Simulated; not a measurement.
# Se8Hg2In4, PBE: a self-consistent calculation at fixed positions

Program: an electronic-structure code (development build), plane waves with its own PAW datasets. The cell is strained, with displaced atoms. It was generated, and needn't be a real material.

## Input

Lengths are in Å, energies in eV and positions fractional. Keys for the starting density, mixing and convergence are left out.

```yaml
crystal:
  lattice:
    - [-2.740189, 2.939735, 5.712763]
    - [5.721007, -0.065293, 0.149435]
    - [2.609603, 8.435306, -5.589027]
  atoms:
    - { symbol: Se, position: [0.328006, 0.417583, 0.038608] }
    - { symbol: Se, position: [0.878684, 0.43075, 0.528187] }
    - { symbol: Se, position: [0.139808, 0.137183, 0.454619] }
    - { symbol: Se, position: [0.629474, 0.087872, 0.913742] }
    - { symbol: Se, position: [0.066337, 0.850118, 0.793746] }
    - { symbol: Se, position: [0.547747, 0.840863, 0.30336] }
    - { symbol: Se, position: [0.421692, 0.679031, 0.67153] }
    - { symbol: Se, position: [0.979049, 0.736545, 0.200519] }
    - { symbol: Hg, position: [0.989401, 0.987912, 0.026068] }
    - { symbol: Hg, position: [0.516388, 0.040625, 0.487727] }
    - { symbol: In, position: [0.121419, 0.263671, 0.628177] }
    - { symbol: In, position: [0.601943, 0.182759, 0.160868] }
    - { symbol: In, position: [0.206789, 0.477724, 0.243075] }
    - { symbol: In, position: [0.752404, 0.519544, 0.753906] }
kpoints:
  mp_grid: { grid: [3, 4, 2], shift: [0.0, 0.0, 0.0] }
magnetization:
  spin_polarized: false
scf:
  occupations: { method: fermi_dirac }
  lower_state_search: "off"
hamiltonian:
  pseudopotentials: { kind: paw }
  xc: pbe
basis:
  ecutwfc: 420
```

## Result

- Free energy: -93768.2760 eV per cell, -6697.7340 eV per atom (its zero depends on the PAW datasets)
- Energy extrapolated to zero smearing: -93768.2690 eV per cell
- Valence electrons: 220
- k-points at the start of the run: 14
- Spin: not polarised

Electrons near each atom are the smooth valence density's integral over a sphere (radii in Å: Se 1.40, Hg 1.40, In 1.40). The spheres may overlap, only waves up to 11 Å⁻¹ are summed, and the values aren't ionic charges.

| Atom | Electrons |
|---|---|
| Se 1 | 14.98 |
| Se 2 | 15.21 |
| Se 3 | 15.36 |
| Se 4 | 14.93 |
| Se 5 | 15.17 |
| Se 6 | 15.45 |
| Se 7 | 15.10 |
| Se 8 | 15.73 |
| Hg 9 | 19.01 |
| Hg 10 | 18.67 |
| In 11 | 12.15 |
| In 12 | 11.69 |
| In 13 | 11.59 |
| In 14 | 11.54 |

Long-wave Fourier components of the smooth valence density, as the integral over the cell of the density times exp(-iG·r), in electrons:

| h k l | d, Å | Re | Im |
|---|---|---|---|
| 0 0 1 | 10.102 | -6.63 | -4.23 |
| 1 0 0 | 6.425 | 6.34 | -7.60 |
| 1 0 -1 | 5.750 | 14.8 | 0.64 |
| 0 1 0 | 5.229 | 20.4 | -4.18 |
| 1 0 1 | 5.143 | 2.72 | 11.0 |
| 0 0 2 | 5.051 | 8.57 | -18.1 |
| 1 -1 -1 | 5.012 | 14.4 | -12.2 |
| 0 1 1 | 5.000 | 5.93 | 0.68 |
| 1 -1 0 | 4.990 | -4.28 | 6.30 |
| 0 1 -1 | 4.354 | 7.20 | 14.5 |
| 1 0 -2 | 4.231 | 13.0 | 8.53 |
| 1 -1 -2 | 4.115 | 0.69 | 18.3 |
| 1 -1 1 | 4.079 | 33.4 | -6.85 |
| 0 1 2 | 3.983 | 23.9 | -22.4 |

This state isn't known to be the ground state.
